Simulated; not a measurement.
# Er4BiGe4Ni2, r2SCAN: a self-consistent calculation at fixed positions

Program: an electronic-structure code (development build), plane waves with its own PAW datasets. The cell is a known structure type with other elements put in, then strained and with its atoms displaced. It was generated, and needn't be a real material.

## Input

Lengths are in Å, energies in eV and positions fractional. Keys for the starting density, mixing and convergence are left out.

```yaml
crystal:
  lattice:
    - [0.059483, 4.191717, -0.010607]
    - [7.646499, -1.98711, -0.074803]
    - [2.281755, 0.048079, -6.630207]
  atoms:
    - { symbol: Er, position: [0.447108, 0.80416, 0.357977] }
    - { symbol: Er, position: [0.636824, 0.222797, 0.558827] }
    - { symbol: Er, position: [0.306406, 0.619386, 0.945327] }
    - { symbol: Er, position: [0.583677, 0.294007, 0.081834] }
    - { symbol: Bi, position: [0.029556, 0.022786, 0.016642] }
    - { symbol: Ge, position: [0.287082, 0.435762, 0.715126] }
    - { symbol: Ge, position: [0.84488, 0.6065, 0.297797] }
    - { symbol: Ge, position: [0.096045, 0.116307, 0.35294] }
    - { symbol: Ge, position: [0.986539, 0.887851, 0.646494] }
    - { symbol: Ni, position: [0.213436, 0.407227, 0.364759] }
    - { symbol: Ni, position: [0.73709, 0.526361, 0.660228] }
kpoints:
  mp_grid: { grid: [5, 3, 3], shift: [0.0, 0.0, 0.5] }
magnetization:
  spin_polarized: false
scf:
  occupations: { method: fermi_dirac, width: 0.1017 }
  lower_state_search: standard
hamiltonian:
  pseudopotentials: { kind: paw }
  xc: r2scan
basis:
  ecutwfc: 500
```

## Result

- Free energy: -89702.5837 eV per cell, -8154.7803 eV per atom (its zero depends on the PAW datasets)
- Energy extrapolated to zero smearing: -89701.8487 eV per cell
- Valence electrons: 195
- k-points at the start of the run: 23
- Spin: not polarised

Electrons near each atom are the smooth valence density's integral over a sphere (radii in Å: Er 1.40, Bi 1.40, Ge 1.40, Ni 1.38). The spheres may overlap, only waves up to 11 Å⁻¹ are summed, and the values aren't ionic charges.

| Atom | Electrons |
|---|---|
| Er 1 | 20.16 |
| Er 2 | 20.21 |
| Er 3 | 20.14 |
| Er 4 | 20.24 |
| Bi 5 | 13.03 |
| Ge 6 | 14.18 |
| Ge 7 | 13.28 |
| Ge 8 | 13.66 |
| Ge 9 | 13.15 |
| Ni 10 | 18.01 |
| Ni 11 | 18.49 |

Long-wave Fourier components of the smooth valence density, as its integral over the cell times exp(-iG·r), in electrons:

| h k l | d, Å | Re | Im |
|---|---|---|---|
| 0 1 0 | 7.231 | -30.7 | -12.3 |
| 0 0 1 | 6.606 | -24.5 | -10.9 |
| 0 1 1 | 5.975 | -3.65 | -8.25 |
| 0 1 -1 | 4.223 | 2.12 | 15.3 |
| 1 0 0 | 4.052 | -11.6 | -8.71 |
| 1 -1 0 | 3.998 | 11.1 | -4.45 |
| 0 2 1 | 3.743 | 4.13 | 6.63 |
| 1 0 1 | 3.616 | -13.2 | -10.9 |
| 0 2 0 | 3.615 | 1.18 | 0.50 |
| 1 -1 -1 | 3.562 | -9.29 | -2.31 |
| 0 1 2 | 3.477 | -9.61 | -19.2 |
| 1 0 -1 | 3.312 | 6.07 | -13.8 |
| 0 0 2 | 3.303 | 5.16 | 2.24 |
| 1 -1 1 | 3.294 | 10.1 | 7.11 |

This state isn't known to be the ground state.
